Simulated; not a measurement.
# LiF, HSE06: a self-consistent calculation at fixed positions

Program: an electronic-structure code (development build), plane waves with its own PAW datasets. The cell is a known structure type with other elements put in, at an estimated volume. It was generated, and needn't be a real material.

## Input

Lengths are in Å, energies in eV and positions fractional. Keys for the starting density, mixing and convergence are left out.

```yaml
crystal:
  lattice:
    - [0.0, 2.260998, 2.260998]
    - [2.260998, 0.0, 2.260998]
    - [2.260998, 2.260998, 0.0]
  atoms:
    - { symbol: Li, position: [0.0, 0.0, 0.0] }
    - { symbol: F, position: [0.5, 0.5, 0.5] }
kpoints:
  mp_grid: { grid: [4, 4, 4], shift: [0, 0, 0] }
magnetization:
  spin_polarized: false
scf:
  occupations: { method: fermi_dirac }
hamiltonian:
  pseudopotentials: { kind: paw }
  xc: hse06
basis:
  ecutwfc: 420
```

## Result

The hybrid ran on the mesh above. Its free energy and density were then corrected to a 7×7×7 mesh, by adding the change that a PBE run showed between the two meshes.

- Free energy: -1015.7473 eV per cell, -507.8737 eV per atom (its zero depends on the PAW datasets)
- Valence electrons: 10
- k-points at the start of the run: 8
- Spin: not polarised

Electrons near each atom are the smooth valence density's integral over a sphere (radii in Å: Li 1.40, F 0.96). The spheres may overlap, only waves up to 11 Å⁻¹ are summed, and the values aren't ionic charges.

| Atom | Electrons |
|---|---|
| Li 1 | 2.59 |
| F 2 | 6.72 |

Long-wave Fourier components of the smooth valence density, as its integral over the cell times exp(-iG·r), in electrons:

| h k l | d, Å | Re | Im |
|---|---|---|---|
| 0 0 1 | 2.611 | -3.40 | 0.00 |
| 0 1 0 | 2.611 | -3.40 | 0.00 |
| 1 0 0 | 2.611 | -3.40 | 0.00 |
| 1 1 1 | 2.611 | -3.40 | 0.00 |
| 0 1 1 | 2.261 | 6.14 | 0.00 |
| 1 0 1 | 2.261 | 6.14 | 0.00 |
| 1 1 0 | 2.261 | 6.14 | 0.00 |
| 0 1 -1 | 1.599 | 4.23 | 0.00 |
| 1 0 -1 | 1.599 | 4.23 | 0.00 |
| 1 1 2 | 1.599 | 4.23 | 0.00 |
| 1 -1 0 | 1.599 | 4.23 | 0.00 |
| 1 2 1 | 1.599 | 4.23 | 0.00 |
| 2 1 1 | 1.599 | 4.23 | 0.00 |
| 0 1 2 | 1.363 | -1.05 | 0.00 |

This state isn't known to be the ground state.
